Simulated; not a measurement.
# NaO3Fe2, HSE06: a self-consistent calculation at fixed positions

Program: an electronic-structure code (development build), plane waves with its own PAW datasets. The cell is strained, with displaced atoms. It was generated, and needn't be a real material.

## Input

Lengths are in Å, energies in eV and positions fractional. Keys for the starting density, mixing and convergence are left out.

```yaml
crystal:
  lattice:
    - [3.09909, -0.080569, 0.037879]
    - [-1.61932, 2.668903, -0.00838]
    - [0.096693, 0.031125, 7.476783]
  atoms:
    - { symbol: Na, position: [0.992847, 0.991982, 0.503124], spin: 0.0 }
    - { symbol: O, position: [0.327912, 0.655979, 0.66422], spin: 0.0 }
    - { symbol: O, position: [0.68282, 0.341943, 0.334314], spin: 0.0 }
    - { symbol: O, position: [0.054014, 0.037673, 0.992733], spin: 0.0 }
    - { symbol: Fe, position: [0.296676, 0.651034, 0.171982], spin: 4.0 }
    - { symbol: Fe, position: [0.672291, 0.328629, 0.831741], spin: -4.0 }
kpoints:
  mp_grid: { grid: [4, 4, 1], shift: [0, 0, 0] }
magnetization:
  spin_polarized: true
scf:
  occupations: { method: cold, width: 0.0207 }
hamiltonian:
  pseudopotentials: { kind: paw }
  xc: hse06
total_charge: -1
basis:
  ecutwfc: 420
```

## Result

The hybrid ran on the mesh above. Its free energy and density were then corrected to a 7×7×3 mesh, by adding the change that a PBE run showed between the two meshes.

- Free energy: -12136.1092 eV per cell, -2022.6849 eV per atom (its zero depends on the PAW datasets)
- Valence electrons: 60
- k-points at the start of the run: 10
- Spin: collinear
- Total spin moment of the cell: about 0.1 μB

Electrons near each atom are the smooth valence density's integral over a sphere (radii in Å: Na 1.40, O 0.95, Fe 1.40). The spheres may overlap, only waves up to 11 Å⁻¹ are summed, and the values aren't ionic charges. The spin moments are the program's own, from other spheres that don't overlap.

| Atom | Electrons | Spin moment, μB |
|---|---|---|
| Na 1 | 9.16 | 0.00 |
| O 2 | 5.79 | -0.18 |
| O 3 | 5.79 | 0.19 |
| O 4 | 5.80 | -0.01 |
| Fe 5 | 15.58 | 3.31 |
| Fe 6 | 15.67 | -3.32 |

Long-wave Fourier components of the smooth valence density, as its integral over the cell times exp(-iG·r), in electrons:

| h k l | d, Å | Re | Im |
|---|---|---|---|
| 0 0 1 | 7.475 | 5.72 | 0.27 |
| 0 0 2 | 3.737 | -6.18 | 0.42 |
| 1 -1 0 | 2.730 | -6.25 | -0.74 |
| 0 1 0 | 2.626 | -5.35 | -1.39 |
| 1 0 0 | 2.607 | -1.42 | -1.68 |
| 1 -1 1 | 2.579 | 2.76 | 0.21 |
| 1 -1 -1 | 2.550 | -14.7 | -1.99 |
| 0 0 3 | 2.492 | -14.6 | 1.73 |
| 0 1 1 | 2.485 | 4.09 | -0.45 |
| 1 0 1 | 2.482 | -14.5 | -3.25 |
| 0 1 -1 | 2.470 | -14.5 | -3.03 |
| 1 0 -1 | 2.442 | 5.76 | -0.23 |
| 1 -1 2 | 2.223 | 34.7 | -0.33 |
| 1 -1 -2 | 2.186 | -1.40 | -0.72 |

This state isn't known to be the ground state. A hybrid can settle in a wrong state on a partly filled d or f shell, so these values are doubtful.
